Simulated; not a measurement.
# Ba8O24Mn4W4, r2SCAN: a self-consistent calculation at fixed positions

Program: an electronic-structure code (development build), plane waves with its own PAW datasets. The cell is a slab in vacuum. It was generated, and needn't be a real material.

## Input

Lengths are in Å, energies in eV and positions fractional. Keys for the starting density, mixing and convergence are left out.

```yaml
crystal:
  lattice:
    - [5.911657, 0.0, 0.0]
    - [2.967042, 5.102147, 0.0]
    - [0.0, 0.0, 28.978475]
  atoms:
    - { symbol: Ba, position: [0.536038, 0.539194, 0.14329] }
    - { symbol: Ba, position: [0.838954, 0.916265, 0.314104] }
    - { symbol: Ba, position: [0.212564, 0.230764, 0.481119] }
    - { symbol: Ba, position: [0.540471, 0.575705, 0.640067] }
    - { symbol: Ba, position: [0.89596, 0.882502, 0.060146] }
    - { symbol: Ba, position: [0.194701, 0.220885, 0.223239] }
    - { symbol: Ba, position: [0.527837, 0.544349, 0.388929] }
    - { symbol: Ba, position: [0.873246, 0.914334, 0.556767] }
    - { symbol: O, position: [0.345136, 0.405127, 0.063788] }
    - { symbol: O, position: [0.716009, 0.702519, 0.228479] }
    - { symbol: O, position: [0.02419, 0.069469, 0.390723] }
    - { symbol: O, position: [0.373044, 0.414569, 0.562745] }
    - { symbol: O, position: [0.017841, 0.531418, 0.14592] }
    - { symbol: O, position: [0.368161, 0.862061, 0.311009] }
    - { symbol: O, position: [0.712085, 0.254163, 0.477037] }
    - { symbol: O, position: [0.05878, 0.555078, 0.646377] }
    - { symbol: O, position: [0.053724, 0.027968, 0.148173] }
    - { symbol: O, position: [0.389616, 0.381237, 0.305581] }
    - { symbol: O, position: [0.684428, 0.741805, 0.473619] }
    - { symbol: O, position: [0.046069, 0.070997, 0.644281] }
    - { symbol: O, position: [0.403749, 0.867297, 0.058453] }
    - { symbol: O, position: [0.703672, 0.244289, 0.227791] }
    - { symbol: O, position: [0.032395, 0.539423, 0.390142] }
    - { symbol: O, position: [0.359372, 0.901681, 0.559137] }
    - { symbol: O, position: [0.549986, 0.025505, 0.14453] }
    - { symbol: O, position: [0.891198, 0.382732, 0.306143] }
    - { symbol: O, position: [0.151195, 0.730171, 0.475337] }
    - { symbol: O, position: [0.538216, 0.063686, 0.645394] }
    - { symbol: O, position: [0.871079, 0.40686, 0.064032] }
    - { symbol: O, position: [0.206674, 0.719956, 0.223243] }
    - { symbol: O, position: [0.537044, 0.085581, 0.397418] }
    - { symbol: O, position: [0.825727, 0.413328, 0.562049] }
    - { symbol: Mn, position: [0.194988, 0.203219, 0.104013] }
    - { symbol: Mn, position: [0.515708, 0.573433, 0.273173] }
    - { symbol: Mn, position: [0.858255, 0.889751, 0.426993] }
    - { symbol: Mn, position: [0.210158, 0.237956, 0.596748] }
    - { symbol: W, position: [0.546992, 0.557871, 0.018228] }
    - { symbol: W, position: [0.886246, 0.875031, 0.184161] }
    - { symbol: W, position: [0.183785, 0.247465, 0.35139] }
    - { symbol: W, position: [0.516106, 0.562761, 0.524004] }
kpoints:
  mp_grid: { grid: [4, 4, 1], shift: [0.0, 0.5, 0.0] }
magnetization:
  spin_polarized: false
scf:
  occupations: { method: fermi_dirac, width: 0.02 }
  lower_state_search: "off"
hamiltonian:
  pseudopotentials: { kind: paw }
  xc: r2scan
basis:
  ecutwfc: 500
```

## Result

- Free energy: -118580.0102 eV per cell, -2964.5003 eV per atom (its zero depends on the PAW datasets)
- Energy extrapolated to zero smearing: -118579.9795 eV per cell
- Valence electrons: 340
- k-points at the start of the run: 8
- Spin: not polarised

Electrons near each atom are the smooth valence density's integral over a sphere (radii in Å: Ba 1.40, O 0.95, Mn 1.40, W 1.40). The spheres may overlap, only waves up to 11 Å⁻¹ are summed, and the values aren't ionic charges.

| Atom | Electrons |
|---|---|
| Ba 1 | 7.36 |
| Ba 2 | 7.37 |
| Ba 3 | 7.35 |
| Ba 4 | 7.33 |
| Ba 5 | 7.33 |
| Ba 6 | 7.37 |
| Ba 7 | 7.36 |
| Ba 8 | 7.36 |
| O 9 | 5.55 |
| O 10 | 5.62 |
| O 11 | 5.66 |
| O 12 | 5.78 |
| O 13 | 5.67 |
| O 14 | 5.68 |
| O 15 | 5.62 |
| O 16 | 5.37 |
| O 17 | 5.73 |
| O 18 | 5.68 |
| O 19 | 5.59 |
| O 20 | 5.38 |
| O 21 | 5.62 |
| O 22 | 5.60 |
| O 23 | 5.74 |
| O 24 | 5.70 |
| O 25 | 5.65 |
| O 26 | 5.68 |
| O 27 | 5.61 |
| O 28 | 5.37 |
| O 29 | 5.59 |
| O 30 | 5.67 |
| O 31 | 5.69 |
| O 32 | 5.71 |
| Mn 33 | 14.48 |
| Mn 34 | 14.97 |
| Mn 35 | 14.73 |
| Mn 36 | 14.41 |
| W 37 | 12.13 |
| W 38 | 12.45 |
| W 39 | 12.55 |
| W 40 | 12.69 |

Long-wave Fourier components of the smooth valence density, as the integral over the cell of the density times exp(-iG·r), in electrons:

| h k l | d, Å | Re | Im |
|---|---|---|---|
| 0 0 1 | 28.979 | -74.0 | -120 |
| 0 0 2 | 14.489 | 28.7 | -62.1 |
| 0 0 3 | 9.659 | 0.89 | 1.58 |
| 0 0 4 | 7.245 | -26.5 | -30.1 |
| 0 0 5 | 5.796 | 10.3 | -18.4 |
| 1 1 0 | 5.120 | 0.54 | -12.4 |
| 1 0 0 | 5.110 | -5.77 | -9.36 |
| 0 1 0 | 5.102 | -13.2 | -6.35 |
| 1 1 1 | 5.042 | 4.14 | -13.5 |
| 1 1 -1 | 5.042 | 0.59 | -4.74 |
| 1 0 1 | 5.033 | 3.63 | -3.50 |
| 1 0 -1 | 5.033 | -8.28 | 4.55 |
| 0 1 1 | 5.025 | 2.67 | 5.71 |
| 0 1 -1 | 5.025 | -9.15 | 4.74 |

This state isn't known to be the ground state. Spin polarisation was switched off, and a magnetic state may lie much lower.
